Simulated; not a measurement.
# InKRb2F6, r2SCAN: a self-consistent calculation at fixed positions

Program: an electronic-structure code (development build), plane waves with its own PAW datasets. The cell is a slab in vacuum. It was generated, and needn't be a real material.

## Input

Lengths are in Å, energies in eV and positions fractional. Keys for the starting density, mixing and convergence are left out.

```yaml
crystal:
  lattice:
    - [6.349472, 0.0, 0.0]
    - [-0.00472, -6.353187, 0.0]
    - [0.0, 0.0, 15.677674]
  atoms:
    - { symbol: In, position: [0.386989, 0.405455, 0.223775] }
    - { symbol: K, position: [0.900254, 0.899985, 0.227239] }
    - { symbol: Rb, position: [0.402892, 0.901837, 0.07904] }
    - { symbol: Rb, position: [0.903756, 0.382668, 0.080016] }
    - { symbol: F, position: [0.203971, 0.657399, 0.220718] }
    - { symbol: F, position: [0.132666, 0.192699, 0.231236] }
    - { symbol: F, position: [0.570774, 0.126881, 0.228536] }
    - { symbol: F, position: [0.667077, 0.58486, 0.224402] }
    - { symbol: F, position: [0.401308, 0.3971, 0.101568] }
    - { symbol: F, position: [0.884209, 0.901671, 0.061706] }
kpoints:
  mp_grid: { grid: [3, 3, 1], shift: [0.5, 0.5, 0.0] }
magnetization:
  spin_polarized: false
scf:
  occupations: { method: gaussian, width: 0.0123 }
  lower_state_search: "off"
hamiltonian:
  pseudopotentials: { kind: paw }
  xc: r2scan
basis:
  ecutwfc: 500
```

## Result

- Free energy: -18578.4464 eV per cell, -1857.8446 eV per atom (its zero depends on the PAW datasets)
- Energy extrapolated to zero smearing: -18578.4464 eV per cell
- Valence electrons: 82
- k-points at the start of the run: 5
- Spin: not polarised

Electrons near each atom are the smooth valence density's integral over a sphere (radii in Å: In 1.40, K 1.40, Rb 1.40, F 0.96). The spheres may overlap, only waves up to 11 Å⁻¹ are summed, and the values aren't ionic charges.

| Atom | Electrons |
|---|---|
| In 1 | 11.74 |
| K 2 | 7.91 |
| Rb 3 | 7.43 |
| Rb 4 | 7.43 |
| F 5 | 6.75 |
| F 6 | 6.72 |
| F 7 | 6.71 |
| F 8 | 6.71 |
| F 9 | 6.78 |
| F 10 | 6.67 |

Long-wave Fourier components of the smooth valence density, as its integral over the cell times exp(-iG·r), in electrons:

| h k l | d, Å | Re | Im |
|---|---|---|---|
| 0 0 1 | 15.678 | 34.7 | -63.9 |
| 0 0 2 | 7.839 | -29.7 | -38.7 |
| 0 1 0 | 6.353 | -4.45 | -4.46 |
| 1 0 0 | 6.349 | -5.42 | -4.64 |
| 0 1 1 | 5.888 | -4.89 | 5.67 |
| 0 1 -1 | 5.888 | 5.05 | -6.20 |
| 1 0 1 | 5.885 | -6.33 | 6.39 |
| 1 0 -1 | 5.885 | 5.19 | -6.16 |
| 0 0 3 | 5.226 | -17.9 | 13.7 |
| 0 1 2 | 4.936 | 5.25 | 8.29 |
| 0 1 -2 | 4.936 | 9.15 | 1.67 |
| 1 0 2 | 4.934 | 4.18 | 10.1 |
| 1 0 -2 | 4.934 | 8.94 | 3.34 |
| 1 -1 0 | 4.493 | 16.5 | 1.28 |

This state isn't known to be the ground state.
